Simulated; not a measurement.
# Pr2Pt2O2As2, BLYP: a self-consistent calculation at fixed positions

Program: an electronic-structure code (development build), plane waves with its own PAW datasets. The cell is disordered. It was generated, and needn't be a real material.

## Input

Lengths are in Å, energies in eV and positions fractional. Keys for the starting density, mixing and convergence are left out.

```yaml
crystal:
  lattice:
    - [5.184798, -0.26093, -1.025108]
    - [0.334976, 5.581584, 0.495241]
    - [0.272425, -0.730425, 5.405971]
  atoms:
    - { symbol: Pr, position: [0.369314, 0.094842, 0.945796] }
    - { symbol: Pr, position: [0.860239, 0.906721, 0.405899] }
    - { symbol: Pt, position: [0.982076, 0.395372, 0.201253] }
    - { symbol: Pt, position: [0.621447, 0.392046, 0.547828] }
    - { symbol: O, position: [0.627811, 0.739225, 0.767225] }
    - { symbol: O, position: [0.365531, 0.961724, 0.470821] }
    - { symbol: As, position: [0.441244, 0.60233, 0.128161] }
    - { symbol: As, position: [0.104826, 0.49161, 0.668537] }
kpoints:
  mp_grid: { grid: [4, 3, 4], shift: [0.5, 0.5, 0.0] }
magnetization:
  spin_polarized: false
scf:
  occupations: { method: cold, width: 0.1446 }
  lower_state_search: "off"
hamiltonian:
  pseudopotentials: { kind: paw }
  xc: blyp
basis:
  ecutwfc: 420
```

## Result

- Free energy: -49879.1269 eV per cell, -6234.8909 eV per atom (its zero depends on the PAW datasets)
- Energy extrapolated to zero smearing: -49879.0918 eV per cell
- Valence electrons: 104
- k-points at the start of the run: 24
- Spin: not polarised

Electrons near each atom are the smooth valence density's integral over a sphere (radii in Å: Pr 1.40, Pt 1.40, O 0.95, As 1.40). The spheres may overlap, only waves up to 11 Å⁻¹ are summed, and the values aren't ionic charges.

| Atom | Electrons |
|---|---|
| Pr 1 | 10.38 |
| Pr 2 | 10.37 |
| Pt 3 | 16.91 |
| Pt 4 | 16.86 |
| O 5 | 5.47 |
| O 6 | 5.46 |
| As 7 | 13.97 |
| As 8 | 14.02 |

Long-wave Fourier components of the smooth valence density, as its integral over the cell times exp(-iG·r), in electrons:

| h k l | d, Å | Re | Im |
|---|---|---|---|
| 0 1 0 | 5.608 | -26.6 | -5.18 |
| 0 0 1 | 5.406 | -11.2 | -5.73 |
| 1 0 0 | 5.242 | -5.69 | -0.26 |
| 1 0 -1 | 4.050 | -7.83 | -6.92 |
| 0 1 -1 | 3.981 | 2.38 | 1.52 |
| 1 -1 0 | 3.856 | -6.53 | 6.28 |
| 0 1 1 | 3.809 | 0.59 | 3.28 |
| 1 1 0 | 3.804 | -7.14 | -9.31 |
| 1 0 1 | 3.530 | -2.18 | -18.4 |
| 1 1 -1 | 3.319 | 1.36 | -0.60 |
| 1 -1 -1 | 3.249 | -7.33 | 11.9 |
| 1 -1 1 | 3.040 | 10.6 | 10.6 |
| 1 1 1 | 2.937 | -13.5 | -16.4 |
| 0 2 0 | 2.804 | 19.9 | 13.1 |

This state isn't known to be the ground state.
